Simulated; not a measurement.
# Fe2O4H4, r2SCAN: a self-consistent calculation at fixed positions

Program: an electronic-structure code (development build), plane waves with its own PAW datasets. The cell is a crystal's, with a point defect. It was generated, and needn't be a real material.

## Input

Lengths are in Å, energies in eV and positions fractional. Keys for the starting density, mixing and convergence are left out.

```yaml
crystal:
  lattice:
    - [3.104625, 0.005432, -0.019093]
    - [1.541228, -6.297615, 0.042681]
    - [0.024106, 0.032312, -3.937755]
  atoms:
    - { symbol: Fe, position: [0.693194, 0.625282, 0.753989] }
    - { symbol: Fe, position: [0.313407, 0.372533, 0.249683] }
    - { symbol: O, position: [0.285508, 0.433595, 0.755659] }
    - { symbol: H, position: [0.707206, 0.569473, 0.251087] }
    - { symbol: O, position: [0.072441, 0.855078, 0.75541] }
    - { symbol: O, position: [0.923256, 0.143343, 0.252387] }
    - { symbol: O, position: [0.009183, 0.985811, 0.616172] }
    - { symbol: H, position: [0.989973, 0.014309, 0.115311] }
    - { symbol: H, position: [0.994147, 0.013979, 0.382294] }
    - { symbol: H, position: [0.01764, 0.986575, 0.881932] }
kpoints:
  mp_grid: { grid: [6, 3, 5], shift: [0.0, 0.5, 0.0] }
magnetization:
  spin_polarized: false
scf:
  occupations: { method: gaussian, width: 0.1805 }
  lower_state_search: "off"
hamiltonian:
  pseudopotentials: { kind: paw }
  xc: r2scan
basis:
  ecutwfc: 500
```

## Result

- Free energy: -11285.2401 eV per cell, -1128.5240 eV per atom (its zero depends on the PAW datasets)
- Energy extrapolated to zero smearing: -11285.2363 eV per cell
- Valence electrons: 60
- k-points at the start of the run: 46
- Spin: not polarised

Electrons near each atom are the smooth valence density's integral over a sphere (radii in Å: Fe 1.40, O 0.95, H 0.66). The spheres may overlap, only waves up to 11 Å⁻¹ are summed, and the values aren't ionic charges.

| Atom | Electrons |
|---|---|
| Fe 1 | 15.88 |
| Fe 2 | 15.66 |
| O 3 | 5.71 |
| H 4 | 0.65 |
| O 5 | 7.35 |
| O 6 | 6.13 |
| O 7 | 7.62 |
| H 8 | 1.21 |
| H 9 | 1.78 |
| H 10 | 1.44 |

Long-wave Fourier components of the smooth valence density, as the integral over the cell of the density times exp(-iG·r), in electrons:

| h k l | d, Å | Re | Im |
|---|---|---|---|
| 0 1 0 | 6.300 | -11.6 | -1.71 |
| 0 0 1 | 3.937 | -2.61 | 7.15 |
| 0 1 -1 | 3.364 | 19.3 | 1.40 |
| 0 1 1 | 3.314 | -25.9 | -1.15 |
| 0 2 0 | 3.150 | 7.00 | 3.15 |
| 1 0 0 | 3.017 | 4.27 | -3.56 |
| 1 1 0 | 3.012 | 3.78 | 3.96 |
| 1 -1 0 | 2.501 | 28.2 | 1.79 |
| 1 2 0 | 2.492 | 28.5 | -2.56 |
| 0 2 -1 | 2.480 | -11.6 | -4.68 |
| 0 2 1 | 2.440 | 6.28 | 4.22 |
| 1 0 1 | 2.413 | -13.2 | 1.94 |
| 1 1 1 | 2.401 | 8.20 | 1.07 |
| 1 1 -1 | 2.383 | -13.1 | -1.17 |

This state isn't known to be the ground state. Spin polarisation was switched off, and a magnetic state may lie much lower.
